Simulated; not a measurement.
# Ru4Th2, PBE: a self-consistent calculation at fixed positions

Program: an electronic-structure code (development build), plane waves with its own PAW datasets. The cell is strained, with displaced atoms. It was generated, and needn't be a real material.

## Input

Lengths are in Å, energies in eV and positions fractional. Keys for the starting density, mixing and convergence are left out.

```yaml
crystal:
  lattice:
    - [-0.005098, 3.836596, 3.857308]
    - [3.888191, -0.015253, 3.867463]
    - [3.878986, 3.837546, -0.006048]
  atoms:
    - { symbol: Ru, position: [0.618138, 0.630916, 0.615115], spin: 2, spin_axis: [-0.77248, 0.52526, 0.3569] }
    - { symbol: Ru, position: [0.11253, 0.615616, 0.656488], spin: 2, spin_axis: [-0.43938, -0.24455, -0.86437] }
    - { symbol: Ru, position: [0.614715, 0.630777, 0.133499], spin: 2, spin_axis: [-0.8057, -0.09022, 0.58541] }
    - { symbol: Ru, position: [0.632273, 0.111972, 0.620078], spin: 2, spin_axis: [0.95668, -0.25958, 0.1318] }
    - { symbol: Th, position: [0.998124, 0.997836, 0.001152] }
    - { symbol: Th, position: [0.261883, 0.238863, 0.260169] }
kpoints:
  mp_grid: { grid: [4, 4, 4], shift: [0.0, 0.0, 0.0] }
magnetization:
  noncollinear: true
  spin_orbit: false
scf:
  occupations: { method: fermi_dirac }
hamiltonian:
  pseudopotentials: { kind: paw }
  xc: pbe
basis:
  ecutwfc: 420
```

## Result

- Free energy: -49983.8486 eV per cell, -8330.6414 eV per atom (its zero depends on the PAW datasets)
- Energy extrapolated to zero smearing: -49983.7382 eV per cell
- Valence electrons: 88
- k-points at the start of the run: 64
- Spin: spinor wavefunctions, with every site's spin moment under 0.01 μB

Electrons near each atom are the smooth valence density's integral over a sphere (radii in Å: Ru 1.40, Th 1.40). The spheres may overlap, only waves up to 11 Å⁻¹ are summed, and the values aren't ionic charges.

| Atom | Electrons |
|---|---|
| Ru 1 | 15.21 |
| Ru 2 | 15.20 |
| Ru 3 | 15.20 |
| Ru 4 | 15.20 |
| Th 5 | 8.68 |
| Th 6 | 8.69 |

Long-wave Fourier components of the smooth valence density, as its integral over the cell times exp(-iG·r), in electrons:

| h k l | d, Å | Re | Im |
|---|---|---|---|
| 0 1 0 | 4.477 | -9.52 | 11.8 |
| 0 0 1 | 4.463 | -10.7 | 11.1 |
| 1 0 0 | 4.461 | -11.2 | 11.1 |
| 1 1 1 | 4.453 | -11.1 | -9.97 |
| 0 1 1 | 3.886 | -1.61 | 0.00 |
| 1 1 0 | 3.865 | -1.63 | 0.07 |
| 1 0 1 | 3.845 | 2.38 | 0.82 |
| 1 2 1 | 2.742 | 6.19 | -2.06 |
| 1 0 -1 | 2.739 | 6.46 | -4.31 |
| 1 -1 0 | 2.738 | 6.04 | 2.10 |
| 0 1 -1 | 2.732 | 5.69 | 1.24 |
| 1 1 2 | 2.728 | 5.76 | -2.22 |
| 2 1 1 | 2.720 | 5.98 | -0.96 |
| 0 2 1 | 2.344 | 11.0 | 13.5 |

This state isn't known to be the ground state.
